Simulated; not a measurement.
# Mn2Ti2O6, PBE +U: a self-consistent calculation at fixed positions

Program: an electronic-structure code (development build), plane waves with its own PAW datasets. The cell is strained, with displaced atoms. It was generated, and needn't be a real material.

## Input

Lengths are in Å, energies in eV and positions fractional. Keys for the starting density, mixing and convergence are left out.

```yaml
crystal:
  lattice:
    - [2.554386, 4.529915, -0.1046]
    - [-2.385688, 4.432517, 0.010382]
    - [-0.162757, -3.037873, 4.9061]
  atoms:
    - { symbol: Mn, position: [0.332817, 0.376928, 0.073113], spin: 4.5 }
    - { symbol: Mn, position: [0.625994, 0.642847, 0.905988], spin: -4.5 }
    - { symbol: Ti, position: [0.152859, 0.154546, 0.452376], spin: 1.0 }
    - { symbol: Ti, position: [0.849013, 0.848041, 0.542955], spin: -1.0 }
    - { symbol: O, position: [0.577043, 0.966311, 0.754124] }
    - { symbol: O, position: [0.228572, 0.576287, 0.75123] }
    - { symbol: O, position: [0.958978, 0.210994, 0.762734] }
    - { symbol: O, position: [0.403098, 0.0973, 0.266047] }
    - { symbol: O, position: [0.802767, 0.420061, 0.264414] }
    - { symbol: O, position: [0.029965, 0.796613, 0.275312] }
kpoints:
  mp_grid: { grid: [4, 5, 4], shift: [0.0, 0.5, 0.0] }
magnetization:
  spin_polarized: true
scf:
  occupations: { method: fermi_dirac, width: 0.1252 }
hamiltonian:
  pseudopotentials: { kind: paw }
  xc: pbe
  hubbard:
    projectors: all-electron-ortho-atomic
    sites:
      - { species: Mn, l: d, u_eff: 3.23 }
      - { species: Ti, l: d, u_eff: 1.61 }
basis:
  ecutwfc: 420
```

## Result

- Free energy: -16205.6463 eV per cell, -1620.5646 eV per atom (its zero depends on the PAW datasets)
- Energy extrapolated to zero smearing: -16205.6460 eV per cell
- Valence electrons: 90
- k-points at the start of the run: 42
- Spin: collinear
- Total spin moment of the cell: about 0.0 μB

Electrons near each atom are the smooth valence density's integral over a sphere (radii in Å: Mn 1.40, Ti 1.40, O 0.95). The spheres may overlap, only waves up to 11 Å⁻¹ are summed, and the values aren't ionic charges. The spin moments are the program's own, from other spheres that don't overlap.

| Atom | Electrons | Spin moment, μB |
|---|---|---|
| Mn 1 | 14.36 | 3.91 |
| Mn 2 | 14.37 | -3.91 |
| Ti 3 | 12.15 | 0.01 |
| Ti 4 | 11.84 | 0.00 |
| O 5 | 5.74 | 0.00 |
| O 6 | 5.80 | 0.00 |
| O 7 | 5.74 | 0.00 |
| O 8 | 5.76 | 0.00 |
| O 9 | 5.80 | 0.00 |
| O 10 | 5.76 | 0.00 |

Long-wave Fourier components of the smooth valence density, as its integral over the cell times exp(-iG·r), in electrons:

| h k l | d, Å | Re | Im |
|---|---|---|---|
| 0 0 1 | 4.870 | 2.42 | 1.31 |
| 1 1 -1 | 4.305 | -2.81 | -2.10 |
| 1 0 0 | 4.150 | -0.51 | -2.38 |
| 0 1 0 | 4.117 | -2.99 | -1.20 |
| 1 0 -1 | 3.849 | -10.9 | 1.45 |
| 1 1 0 | 3.785 | -12.5 | 1.01 |
| 0 1 -1 | 3.630 | -10.8 | -0.39 |
| 1 1 -2 | 2.858 | -27.5 | 0.68 |
| 0 1 1 | 2.812 | -28.7 | -0.17 |
| 1 0 1 | 2.743 | -26.4 | -4.61 |
| 2 1 -1 | 2.598 | 19.2 | 1.10 |
| 1 2 -1 | 2.512 | 18.2 | -1.49 |
| 1 0 -2 | 2.490 | 5.34 | -1.00 |
| 1 -1 0 | 2.467 | 20.8 | 2.92 |

This state isn't known to be the ground state.
